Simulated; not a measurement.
# Cs2PdCl3, a composed functional: a self-consistent calculation at fixed positions

Program: an electronic-structure code (development build), plane waves with its own PAW datasets. The cell is a crystal's, with a point defect. It was generated, and needn't be a real material.

## Input

Lengths are in Å, energies in eV and positions fractional. Keys for the starting density, mixing and convergence are left out.

```yaml
crystal:
  lattice:
    - [7.607771, 0.050832, 0.018401]
    - [0.050832, 7.53714, 0.037711]
    - [0.011611, 0.023795, 4.759972]
  atoms:
    - { symbol: Cs, position: [0.994409, 0.513561, 0.504868] }
    - { symbol: Cs, position: [0.50972, 0.013051, 0.500717] }
    - { symbol: Pd, position: [0.003927, 0.00146, 0.996772], spin: 1.0 }
    - { symbol: Cl, position: [0.792249, 0.206905, 0.987539] }
    - { symbol: Cl, position: [0.77994, 0.782424, 0.012949] }
    - { symbol: Cl, position: [0.222342, 0.776396, 0.996293] }
kpoints:
  mp_grid: { grid: [3, 3, 4], shift: [0, 0, 0] }
magnetization:
  spin_polarized: true
scf:
  occupations: { method: fermi_dirac }
hamiltonian:
  pseudopotentials: { kind: paw }
  xc:
    exchange: pbe
    correlation: pbe
    exx: { coeff: 0.298, omega: 0.325 }
basis:
  ecutwfc: 420
```

## Result

- Free energy: -21577.9591 eV per cell, -3596.3265 eV per atom (its zero depends on the PAW datasets)
- Energy extrapolated to zero smearing: -21577.9591 eV per cell
- Valence electrons: 57
- k-points at the start of the run: 19
- Spin: collinear
- Total spin moment of the cell: about 1.0 μB

Electrons near each atom are the smooth valence density's integral over a sphere (radii in Å: Cs 1.40, Pd 1.40, Cl 1.28). The spheres may overlap, only waves up to 11 Å⁻¹ are summed, and the values aren't ionic charges. The spin moments are the program's own, from other spheres that don't overlap.

| Atom | Electrons | Spin moment, μB |
|---|---|---|
| Cs 1 | 6.68 | 0.00 |
| Cs 2 | 6.68 | 0.00 |
| Pd 3 | 17.33 | 0.56 |
| Cl 4 | 6.34 | 0.03 |
| Cl 5 | 6.26 | 0.11 |
| Cl 6 | 6.26 | 0.02 |

Long-wave Fourier components of the smooth valence density, as its integral over the cell times exp(-iG·r), in electrons:

| h k l | d, Å | Re | Im |
|---|---|---|---|
| 1 0 0 | 7.607 | 20.8 | 6.59 |
| 0 1 0 | 7.536 | 20.8 | 6.46 |
| 1 1 0 | 5.390 | 9.75 | 2.85 |
| 1 -1 0 | 5.318 | -1.33 | 0.04 |
| 0 0 1 | 4.760 | 20.2 | 0.60 |
| 1 0 1 | 4.044 | 17.0 | 4.38 |
| 0 1 1 | 4.043 | 17.6 | 5.01 |
| 1 0 -1 | 4.026 | 16.7 | 3.46 |
| 0 1 -1 | 4.006 | 16.2 | 4.57 |
| 2 0 0 | 3.804 | 9.61 | 1.57 |
| 0 2 0 | 3.768 | 9.53 | -0.79 |
| 1 1 1 | 3.587 | 26.0 | 1.35 |
| 1 -1 -1 | 3.553 | 17.6 | 1.83 |
| 1 1 -1 | 3.549 | 25.5 | -0.45 |

This state isn't known to be the ground state.
